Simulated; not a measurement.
# Fe6Tl2H6I, r2SCAN: a self-consistent calculation at fixed positions

Program: an electronic-structure code (development build), plane waves with its own PAW datasets. The cell is a crystal's, with a point defect. It was generated, and needn't be a real material.

## Input

Lengths are in Å, energies in eV and positions fractional. Keys for the starting density, mixing and convergence are left out.

```yaml
crystal:
  lattice:
    - [7.937216, 0.307699, -0.051178]
    - [-3.702132, 6.612525, -0.049299]
    - [-0.023115, -0.039056, 3.456144]
  atoms:
    - { symbol: Fe, position: [0.180763, 0.161683, 0.277662] }
    - { symbol: Fe, position: [0.002945, 0.155272, 0.758674] }
    - { symbol: Fe, position: [0.848792, 0.99513, 0.273264] }
    - { symbol: Fe, position: [0.839871, 0.857785, 0.783236] }
    - { symbol: Fe, position: [0.963237, 0.830868, 0.244211] }
    - { symbol: Fe, position: [0.144331, 0.985228, 0.754582] }
    - { symbol: Tl, position: [0.675152, 0.348911, 0.255199] }
    - { symbol: Tl, position: [0.344819, 0.681061, 0.795846] }
    - { symbol: H, position: [0.049273, 0.361656, 0.235823] }
    - { symbol: H, position: [0.685746, 0.045049, 0.777057] }
    - { symbol: H, position: [0.653408, 0.699023, 0.266718] }
    - { symbol: H, position: [0.955069, 0.639924, 0.750504] }
    - { symbol: H, position: [0.301627, 0.937221, 0.269359] }
    - { symbol: H, position: [0.353043, 0.315349, 0.751638] }
    - { symbol: I, position: [0.552905, 0.499728, 0.769246] }
kpoints:
  mp_grid: { grid: [3, 3, 5], shift: [0.0, 0.0, 0.0] }
magnetization:
  spin_polarized: false
scf:
  occupations: { method: fermi_dirac }
  lower_state_search: "off"
hamiltonian:
  pseudopotentials: { kind: paw }
  xc: r2scan
basis:
  ecutwfc: 500
```

## Result

- Free energy: -57428.9227 eV per cell, -3828.5948 eV per atom (its zero depends on the PAW datasets)
- Energy extrapolated to zero smearing: -57428.6418 eV per cell
- Valence electrons: 145
- k-points at the start of the run: 23
- Spin: not polarised

Electrons near each atom are the smooth valence density's integral over a sphere (radii in Å: Fe 1.40, Tl 1.40, H 0.66, I 1.40). The spheres may overlap, only waves up to 11 Å⁻¹ are summed, and the values aren't ionic charges.

| Atom | Electrons |
|---|---|
| Fe 1 | 16.60 |
| Fe 2 | 17.08 |
| Fe 3 | 17.96 |
| Fe 4 | 18.09 |
| Fe 5 | 17.80 |
| Fe 6 | 16.95 |
| Tl 7 | 11.59 |
| Tl 8 | 11.33 |
| H 9 | 0.53 |
| H 10 | 0.54 |
| H 11 | 0.62 |
| H 12 | 0.54 |
| H 13 | 0.52 |
| H 14 | 0.76 |
| I 15 | 15.74 |

Long-wave Fourier components of the smooth valence density, as its integral over the cell times exp(-iG·r), in electrons:

| h k l | d, Å | Re | Im |
|---|---|---|---|
| 1 0 0 | 7.075 | 35.9 | 8.27 |
| 0 1 0 | 6.750 | 36.0 | 2.65 |
| 1 -1 0 | 6.609 | 67.9 | -4.77 |
| 1 1 0 | 4.050 | 42.9 | -2.30 |
| 2 -1 0 | 3.959 | 26.2 | 9.59 |
| 1 -2 0 | 3.788 | 26.3 | 5.49 |
| 2 0 0 | 3.537 | 4.30 | 0.31 |
| 0 0 1 | 3.455 | 3.47 | 10.8 |
| 0 2 0 | 3.375 | 8.74 | 4.64 |
| 2 -2 0 | 3.305 | 11.2 | -7.30 |
| 1 0 -1 | 3.132 | -11.1 | 9.34 |
| 0 1 -1 | 3.103 | 8.61 | 12.3 |
| 1 0 1 | 3.078 | 8.07 | -7.33 |
| 1 -1 1 | 3.063 | -9.61 | 8.35 |

This state isn't known to be the ground state.
